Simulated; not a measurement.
# CdNi3N, a composed functional: a self-consistent calculation at fixed positions

Program: an electronic-structure code (development build), plane waves with its own PAW datasets. The cell is strained, with displaced atoms. It was generated, and needn't be a real material.

## Input

Lengths are in Å, energies in eV and positions fractional. Keys for the starting density, mixing and convergence are left out.

```yaml
crystal:
  lattice:
    - [3.70544, 0.017484, -0.010002]
    - [0.017484, 3.826058, 0.004275]
    - [-0.010002, 0.004275, 3.724538]
  atoms:
    - { symbol: Cd, position: [0.949433, 0.004972, 0.941211] }
    - { symbol: Ni, position: [0.002113, 0.499615, 0.527839] }
    - { symbol: Ni, position: [0.48803, 0.938568, 0.454811] }
    - { symbol: Ni, position: [0.529385, 0.492058, 0.026686] }
    - { symbol: "N", position: [0.462925, 0.464381, 0.501079] }
kpoints:
  mp_grid: { grid: [5, 5, 5], shift: [0.5, 0.0, 0.5] }
magnetization:
  spin_polarized: false
scf:
  occupations: { method: fermi_dirac, width: 0.0148 }
  lower_state_search: "off"
hamiltonian:
  pseudopotentials: { kind: paw }
  xc: { exchange: r2scan, correlation: pbe }
basis:
  ecutwfc: 500
```

## Result

- Free energy: -26186.4497 eV per cell, -5237.2899 eV per atom (its zero depends on the PAW datasets)
- Energy extrapolated to zero smearing: -26186.4488 eV per cell
- Valence electrons: 79
- k-points at the start of the run: 63
- Spin: not polarised

Electrons near each atom are the smooth valence density's integral over a sphere (radii in Å: Cd 1.40, Ni 1.38, N 1.02). The spheres may overlap, only waves up to 11 Å⁻¹ are summed, and the values aren't ionic charges.

| Atom | Electrons |
|---|---|
| Cd 1 | 19.19 |
| Ni 2 | 18.68 |
| Ni 3 | 18.42 |
| Ni 4 | 18.55 |
| N 5 | 5.32 |

Long-wave Fourier components of the smooth valence density, as its integral over the cell times exp(-iG·r), in electrons:

| h k l | d, Å | Re | Im |
|---|---|---|---|
| 0 1 0 | 3.826 | -4.44 | 3.56 |
| 0 0 1 | 3.724 | -3.85 | 1.46 |
| 1 0 0 | 3.705 | -3.81 | 5.31 |
| 1 1 0 | 2.674 | 2.88 | -2.46 |
| 0 1 1 | 2.672 | 4.38 | -3.94 |
| 0 1 -1 | 2.666 | 1.55 | -5.94 |
| 1 -1 0 | 2.649 | 1.94 | 5.40 |
| 1 0 -1 | 2.634 | 2.18 | -4.39 |
| 1 0 1 | 2.620 | -0.27 | 19.7 |
| 1 1 -1 | 2.175 | 41.4 | 2.26 |
| 1 1 1 | 2.170 | 35.8 | 7.31 |
| 1 -1 -1 | 2.164 | 39.2 | -5.50 |
| 1 -1 1 | 2.153 | 37.6 | -0.21 |
| 0 2 0 | 1.913 | 37.9 | 8.48 |

This state isn't known to be the ground state.
